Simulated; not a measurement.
# Yb2B4, PBE +U: a self-consistent calculation at fixed positions

Program: an electronic-structure code (development build), plane waves with its own PAW datasets. The cell matches entry 1510855 of the Crystallography Open Database, at 0.969 times its volume per atom.

## Input

Lengths are in Å, energies in eV and positions fractional. Keys for the starting density, mixing and convergence are left out.

```yaml
crystal:
  lattice:
    - [6.43318511, 0.0, 0.0]
    - [-1.60829628, 2.78564852, 0.0]
    - [0.0, 0.0, 3.69280224]
  atoms:
    - { symbol: Yb, position: [0.0, 0.0, 0.0] }
    - { symbol: Yb, position: [0.5, 0.0, 0.0] }
    - { symbol: B, position: [0.16665, 0.6667, 0.5] }
    - { symbol: B, position: [0.66665, 0.6667, 0.5] }
    - { symbol: B, position: [0.3333, 0.3333, 0.5] }
    - { symbol: B, position: [0.8333, 0.3333, 0.5] }
kpoints:
  mp_grid: { grid: [3, 6, 5], shift: [0.5, 0.0, 0.0] }
magnetization:
  spin_polarized: true
scf:
  occupations: { method: fermi_dirac }
hamiltonian:
  pseudopotentials: { kind: paw }
  xc: pbe
  hubbard: { projectors: atomic, sites: [{ species: Yb, l: f, u_eff: 2.38 }] }
basis:
  ecutwfc: 420
```

## Result

- Free energy: -28214.9750 eV per cell, -4702.4958 eV per atom (its zero depends on the PAW datasets)
- Energy extrapolated to zero smearing: -28214.8943 eV per cell
- Valence electrons: 60
- k-points at the start of the run: 30
- Spin: collinear, with every site's spin moment under 0.01 μB

Electrons near each atom are the smooth valence density's integral over a sphere (radii in Å: Yb 1.40, B 1.15). The spheres may overlap, only waves up to 11 Å⁻¹ are summed, and the values aren't ionic charges.

| Atom | Electrons |
|---|---|
| Yb 1 | 22.43 |
| Yb 2 | 22.43 |
| B 3 | 3.08 |
| B 4 | 3.08 |
| B 5 | 3.08 |
| B 6 | 3.08 |

Long-wave Fourier components of the smooth valence density, as its integral over the cell times exp(-iG·r), in electrons:

| h k l | d, Å | Re | Im |
|---|---|---|---|
| 0 0 1 | 3.693 | 29.3 | 0.00 |
| 2 -1 0 | 2.786 | 28.9 | 0.00 |
| 2 0 0 | 2.786 | 28.9 | 0.00 |
| 0 1 0 | 2.786 | 28.9 | 0.00 |
| 2 -1 1 | 2.224 | 27.8 | 0.00 |
| 2 -1 -1 | 2.224 | 27.8 | 0.00 |
| 2 0 1 | 2.224 | 27.8 | 0.00 |
| 2 0 -1 | 2.224 | 27.8 | 0.00 |
| 0 1 1 | 2.224 | 27.8 | 0.00 |
| 0 1 -1 | 2.224 | 27.8 | 0.00 |
| 0 0 2 | 1.846 | 22.8 | 0.00 |
| 4 -1 0 | 1.608 | 18.2 | 0.00 |
| 2 -2 0 | 1.608 | 18.1 | 0.00 |
| 2 1 0 | 1.608 | 18.2 | 0.00 |

This state isn't known to be the ground state.
